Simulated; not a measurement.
# BaHf2NiO5, a composed functional: a self-consistent calculation at fixed positions

Program: an electronic-structure code (development build), plane waves with its own PAW datasets. The cell is a known structure type with other elements put in, at an estimated volume. It was generated, and needn't be a real material.

## Input

Lengths are in Å, energies in eV and positions fractional. Keys for the starting density, mixing and convergence are left out.

```yaml
crystal:
  lattice:
    - [0.0, 5.63902042, 0.0]
    - [3.68136769, 0.0, 0.0]
    - [1.84068334, 2.81951021, -5.54162766]
  atoms:
    - { symbol: Ba, position: [0.5, 0.0, 0.0] }
    - { symbol: Hf, position: [0.2027, 0.2027, 0.5946] }
    - { symbol: Hf, position: [0.7973, 0.7973, 0.4054] }
    - { symbol: Ni, position: [0.0, 0.5, 0.0] }
    - { symbol: O, position: [0.3895, 0.6487, 0.7026] }
    - { symbol: O, position: [0.9079, 0.6487, 0.7026] }
    - { symbol: O, position: [0.6105, 0.3513, 0.2974] }
    - { symbol: O, position: [0.0921, 0.3513, 0.2974] }
    - { symbol: O, position: [0.0, 0.0, 0.0] }
kpoints:
  mp_grid: { grid: [4, 5, 3], shift: [0.5, 0.5, 0.5] }
magnetization:
  spin_polarized: false
scf:
  occupations: { method: fermi_dirac }
  lower_state_search: "off"
hamiltonian:
  pseudopotentials: { kind: paw }
  xc: { exchange: { rpbe: 0.36, pbe: 0.64 }, correlation: pbe }
basis:
  ecutwfc: 420
```

## Result

- Free energy: -46094.6412 eV per cell, -5121.6268 eV per atom (its zero depends on the PAW datasets)
- Energy extrapolated to zero smearing: -46094.5631 eV per cell
- Valence electrons: 110
- k-points at the start of the run: 30
- Spin: not polarised

Electrons near each atom are the smooth valence density's integral over a sphere (radii in Å: Ba 1.40, Hf 1.40, Ni 1.38, O 0.95). The spheres may overlap, only waves up to 11 Å⁻¹ are summed, and the values aren't ionic charges.

| Atom | Electrons |
|---|---|
| Ba 1 | 7.45 |
| Hf 2 | 23.92 |
| Hf 3 | 23.92 |
| Ni 4 | 18.51 |
| O 5 | 5.68 |
| O 6 | 5.68 |
| O 7 | 5.68 |
| O 8 | 5.68 |
| O 9 | 5.83 |

Long-wave Fourier components of the smooth valence density, as its integral over the cell times exp(-iG·r), in electrons:

| h k l | d, Å | Re | Im |
|---|---|---|---|
| 0 0 1 | 5.542 | -14.9 | 0.00 |
| 1 0 0 | 5.026 | 28.6 | 0.00 |
| 1 0 1 | 5.026 | 28.6 | 0.00 |
| 0 1 0 | 3.494 | -5.80 | 0.00 |
| 0 1 1 | 3.494 | -5.80 | 0.00 |
| 1 0 -1 | 3.090 | -13.7 | 0.00 |
| 1 0 2 | 3.090 | -13.7 | 0.00 |
| 1 1 1 | 3.083 | 21.4 | 0.00 |
| 1 -1 0 | 3.083 | 21.4 | 0.00 |
| 2 0 1 | 2.820 | 36.6 | 0.00 |
| 0 0 2 | 2.771 | 18.5 | 0.00 |
| 1 -1 1 | 2.694 | -37.9 | 0.00 |
| 1 1 0 | 2.694 | -37.9 | 0.00 |
| 1 1 2 | 2.694 | -37.9 | 0.00 |

This state isn't known to be the ground state.
